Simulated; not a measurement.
# LaBAl2Ru2, PBE: a self-consistent calculation at fixed positions

Program: an electronic-structure code (development build), plane waves with its own PAW datasets. The cell is strained, with displaced atoms. It was generated, and needn't be a real material.

## Input

Lengths are in Å, energies in eV and positions fractional. Keys for the starting density, mixing and convergence are left out.

```yaml
crystal:
  lattice:
    - [4.397523, 0.08178, -0.094333]
    - [0.08178, 4.194785, 0.015883]
    - [-0.126837, 0.021356, 5.878933]
  atoms:
    - { symbol: La, position: [0.992972, 0.999927, 0.493014] }
    - { symbol: B, position: [0.991261, 0.00839, 0.993687] }
    - { symbol: Al, position: [0.488043, 0.497331, 0.250114] }
    - { symbol: Al, position: [0.500189, 0.499963, 0.742403] }
    - { symbol: Ru, position: [0.99018, 0.49732, 0.002495] }
    - { symbol: Ru, position: [0.496961, 0.999072, 0.99642] }
kpoints:
  mp_grid: { grid: [4, 4, 3], shift: [0.0, 0.5, 0.0] }
magnetization:
  spin_polarized: false
scf:
  occupations: { method: cold, width: 0.1312 }
  lower_state_search: "off"
hamiltonian:
  pseudopotentials: { kind: paw }
  xc: pbe
basis:
  ecutwfc: 420
```

## Result

- Free energy: -19241.7799 eV per cell, -3206.9633 eV per atom (its zero depends on the PAW datasets)
- Energy extrapolated to zero smearing: -19241.7789 eV per cell
- Valence electrons: 52
- k-points at the start of the run: 24
- Spin: not polarised

Electrons near each atom are the smooth valence density's integral over a sphere (radii in Å: La 1.40, B 1.15, Al 1.40, Ru 1.40). The spheres may overlap, only waves up to 11 Å⁻¹ are summed, and the values aren't ionic charges.

| Atom | Electrons |
|---|---|
| La 1 | 8.16 |
| B 2 | 2.98 |
| Al 3 | 2.25 |
| Al 4 | 2.22 |
| Ru 5 | 15.33 |
| Ru 6 | 15.29 |

Long-wave Fourier components of the smooth valence density, as its integral over the cell times exp(-iG·r), in electrons:

| h k l | d, Å | Re | Im |
|---|---|---|---|
| 0 0 1 | 5.875 | 22.1 | -0.17 |
| 1 0 0 | 4.392 | 5.74 | 0.83 |
| 0 1 0 | 4.192 | 5.63 | -0.27 |
| 1 0 -1 | 3.593 | -3.41 | 0.94 |
| 1 0 1 | 3.447 | -3.31 | -0.23 |
| 0 1 1 | 3.427 | -3.25 | 0.05 |
| 0 1 -1 | 3.399 | -3.18 | -0.48 |
| 1 1 0 | 3.092 | -13.1 | -0.80 |
| 1 -1 0 | 2.976 | -13.0 | -0.20 |
| 0 0 2 | 2.937 | 22.9 | 0.52 |
| 1 1 -1 | 2.764 | -20.1 | -0.91 |
| 1 1 1 | 2.710 | -19.5 | -1.21 |
| 1 -1 -1 | 2.694 | -19.5 | -0.35 |
| 1 -1 1 | 2.618 | -18.7 | -0.64 |

This state isn't known to be the ground state.
